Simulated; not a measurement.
# EuCuGa3, PBE: a self-consistent calculation at fixed positions

Program: an electronic-structure code (development build), plane waves with its own PAW datasets. The cell is strained, with displaced atoms. It was generated, and needn't be a real material.

## Input

Lengths are in Å, energies in eV and positions fractional. Keys for the starting density, mixing and convergence are left out.

```yaml
crystal:
  lattice:
    - [0.001598, 4.316887, -0.017866]
    - [4.363584, 0.001598, 0.001128]
    - [2.181175, 2.181664, -5.426571]
  atoms:
    - { symbol: Eu, position: [0.145041, 0.148072, 0.727796] }
    - { symbol: Cu, position: [0.516754, 0.514639, 0.968326] }
    - { symbol: Ga, position: [0.902073, 0.394771, 0.228213] }
    - { symbol: Ga, position: [0.388459, 0.863667, 0.263284] }
    - { symbol: Ga, position: [0.726461, 0.758006, 0.515866] }
kpoints:
  mp_grid: { grid: [5, 5, 4], shift: [0.5, 0.5, 0.5] }
magnetization:
  spin_polarized: false
scf:
  occupations: { method: fermi_dirac }
  lower_state_search: "off"
hamiltonian:
  pseudopotentials: { kind: paw }
  xc: pbe
basis:
  ecutwfc: 420
```

## Result

- Free energy: -26736.1191 eV per cell, -5347.2238 eV per atom (its zero depends on the PAW datasets)
- Energy extrapolated to zero smearing: -26735.6668 eV per cell
- Valence electrons: 75
- k-points at the start of the run: 50
- Spin: not polarised

Electrons near each atom are the smooth valence density's integral over a sphere (radii in Å: Eu 1.40, Cu 1.40, Ga 1.40). The spheres may overlap, only waves up to 11 Å⁻¹ are summed, and the values aren't ionic charges.

| Atom | Electrons |
|---|---|
| Eu 1 | 14.67 |
| Cu 2 | 18.52 |
| Ga 3 | 12.00 |
| Ga 4 | 12.02 |
| Ga 5 | 12.20 |

Long-wave Fourier components of the smooth valence density, as its integral over the cell times exp(-iG·r), in electrons:

| h k l | d, Å | Re | Im |
|---|---|---|---|
| 0 0 1 | 5.418 | 4.36 | -4.41 |
| 0 1 0 | 4.048 | -9.95 | 3.82 |
| 0 1 1 | 4.047 | -9.44 | -3.86 |
| 1 0 1 | 4.022 | -6.28 | -2.52 |
| 1 0 0 | 3.999 | -9.87 | 1.90 |
| 1 1 1 | 3.070 | 15.3 | 1.07 |
| 1 -1 0 | 3.068 | 15.2 | 3.67 |
| 0 1 -1 | 2.783 | -23.5 | -11.4 |
| 0 1 2 | 2.782 | -19.9 | 11.1 |
| 1 0 2 | 2.781 | -18.2 | 7.59 |
| 1 0 -1 | 2.759 | -16.8 | -7.06 |
| 0 0 2 | 2.709 | -3.84 | 0.38 |
| 1 1 2 | 2.677 | 6.63 | 29.1 |
| 1 -1 1 | 2.677 | 4.93 | 26.9 |

This state isn't known to be the ground state.
